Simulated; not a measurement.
# Ni4Hf2, r2SCAN: a self-consistent calculation at fixed positions

Program: an electronic-structure code (development build), plane waves with its own PAW datasets. The cell is strained, with displaced atoms. It was generated, and needn't be a real material.

## Input

Lengths are in Å, energies in eV and positions fractional. Keys for the starting density, mixing and convergence are left out.

```yaml
crystal:
  lattice:
    - [-0.094014, 3.417159, 3.314641]
    - [3.367768, -0.052922, 3.273549]
    - [3.475948, 3.484247, -0.161103]
  atoms:
    - { symbol: Ni, position: [0.675697, 0.607811, 0.645674] }
    - { symbol: Ni, position: [0.12641, 0.608138, 0.680087] }
    - { symbol: Ni, position: [0.66962, 0.584744, 0.145813] }
    - { symbol: Ni, position: [0.570539, 0.099039, 0.688239] }
    - { symbol: Hf, position: [0.944331, 0.030237, 0.088752] }
    - { symbol: Hf, position: [0.276815, 0.316405, 0.174511] }
kpoints:
  mp_grid: { grid: [5, 5, 5], shift: [0.0, 0.5, 0.5] }
magnetization:
  spin_polarized: false
scf:
  occupations: { method: fermi_dirac }
  lower_state_search: "off"
hamiltonian:
  pseudopotentials: { kind: paw }
  xc: r2scan
basis:
  ecutwfc: 500
```

## Result

- Free energy: -54847.8495 eV per cell, -9141.3082 eV per atom (its zero depends on the PAW datasets)
- Energy extrapolated to zero smearing: -54847.7800 eV per cell
- Valence electrons: 124
- k-points at the start of the run: 63
- Spin: not polarised

Electrons near each atom are the smooth valence density's integral over a sphere (radii in Å: Ni 1.38, Hf 1.40). The spheres may overlap, only waves up to 11 Å⁻¹ are summed, and the values aren't ionic charges.

| Atom | Electrons |
|---|---|
| Ni 1 | 18.20 |
| Ni 2 | 18.15 |
| Ni 3 | 18.22 |
| Ni 4 | 18.10 |
| Hf 5 | 24.27 |
| Hf 6 | 24.35 |

Long-wave Fourier components of the smooth valence density, as its integral over the cell times exp(-iG·r), in electrons:

| h k l | d, Å | Re | Im |
|---|---|---|---|
| 0 0 1 | 4.102 | 14.5 | -0.98 |
| 1 0 0 | 3.996 | -1.68 | 9.60 |
| 0 1 0 | 3.932 | -12.8 | -4.40 |
| 1 1 1 | 3.850 | -0.39 | -9.72 |
| 1 0 1 | 3.475 | 4.29 | -10.3 |
| 0 1 1 | 3.464 | -7.23 | -14.1 |
| 1 1 0 | 3.369 | -8.89 | 11.8 |
| 1 0 -1 | 2.490 | 18.7 | 6.58 |
| 0 1 -1 | 2.462 | 24.5 | -9.19 |
| 1 1 2 | 2.457 | 21.7 | -8.25 |
| 1 -1 0 | 2.450 | 24.6 | -0.68 |
| 2 1 1 | 2.378 | 28.9 | 5.80 |
| 1 2 1 | 2.347 | 24.8 | -16.1 |
| 0 1 2 | 2.128 | 13.5 | 13.3 |

This state isn't known to be the ground state.
